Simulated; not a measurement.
# C8Ca4, r2SCAN: a self-consistent calculation at fixed positions

Program: an electronic-structure code (development build), plane waves with its own PAW datasets. The cell is strained, with displaced atoms. It was generated, and needn't be a real material.

## Input

Lengths are in Å, energies in eV and positions fractional. Keys for the starting density, mixing and convergence are left out.

```yaml
crystal:
  lattice:
    - [4.21137746, 6.00719994, -0.0149898]
    - [4.25603066, -6.05373013, -0.0712441]
    - [0.21178046, 0.21803821, -4.00058236]
  atoms:
    - { symbol: C, position: [0.30743172, 0.05409195, 0.81971172] }
    - { symbol: C, position: [0.70349053, 0.94043826, 0.16435927] }
    - { symbol: Ca, position: [0.51237573, 0.23202123, 0.27951233] }
    - { symbol: Ca, position: [0.48811259, 0.77831248, 0.70371525] }
    - { symbol: Ca, position: [0.98644055, 0.77987433, 0.22301785] }
    - { symbol: Ca, position: [0.01174817, 0.23027121, 0.78895777] }
    - { symbol: C, position: [0.18591812, 0.94557462, 0.67302787] }
    - { symbol: C, position: [0.79431049, 0.06297661, 0.31293617] }
    - { symbol: C, position: [0.73802967, 0.42386659, 0.70307871] }
    - { symbol: C, position: [0.25813107, 0.56853944, 0.30428222] }
    - { symbol: C, position: [0.77009371, 0.58430611, 0.8035647] }
    - { symbol: C, position: [0.26610815, 0.43660235, 0.19011778] }
kpoints:
  mp_grid: { grid: [3, 3, 5], shift: [0.0, 0.0, 0.5] }
magnetization:
  spin_polarized: false
scf:
  occupations: { method: fermi_dirac, width: 0.0984 }
  lower_state_search: "off"
hamiltonian:
  pseudopotentials: { kind: paw }
  xc: r2scan
basis:
  ecutwfc: 500
```

## Result

- Free energy: -9297.7291 eV per cell, -774.8108 eV per atom (its zero depends on the PAW datasets)
- Energy extrapolated to zero smearing: -9297.7291 eV per cell
- Valence electrons: 72
- k-points at the start of the run: 23
- Spin: not polarised

Electrons near each atom are the smooth valence density's integral over a sphere (radii in Å: C 1.06, Ca 1.40). The spheres may overlap, only waves up to 11 Å⁻¹ are summed, and the values aren't ionic charges.

| Atom | Electrons |
|---|---|
| C 1 | 4.48 |
| C 2 | 4.62 |
| Ca 3 | 8.38 |
| Ca 4 | 8.36 |
| Ca 5 | 8.40 |
| Ca 6 | 8.33 |
| C 7 | 4.49 |
| C 8 | 4.62 |
| C 9 | 4.34 |
| C 10 | 4.65 |
| C 11 | 4.35 |
| C 12 | 4.65 |

Long-wave Fourier components of the smooth valence density, as its integral over the cell times exp(-iG·r), in electrons:

| h k l | d, Å | Re | Im |
|---|---|---|---|
| 0 1 0 | 6.959 | 5.66 | 0.05 |
| 1 0 0 | 6.878 | -0.30 | 0.35 |
| 1 -1 0 | 6.023 | 0.63 | -0.14 |
| 1 1 0 | 4.225 | 0.51 | 1.01 |
| 0 0 1 | 3.999 | 0.08 | -0.22 |
| 1 -2 0 | 3.644 | -0.17 | -0.76 |
| 2 -1 0 | 3.609 | 7.41 | -0.94 |
| 1 0 1 | 3.584 | 4.50 | 1.14 |
| 0 1 1 | 3.502 | -0.04 | -0.68 |
| 0 2 0 | 3.479 | -9.28 | 1.21 |
| 2 0 0 | 3.439 | 4.98 | 1.02 |
| 0 1 -1 | 3.433 | 0.05 | -1.18 |
| 1 -1 1 | 3.411 | -1.02 | -0.62 |
| 1 0 -1 | 3.343 | 2.96 | -0.16 |

This state isn't known to be the ground state.
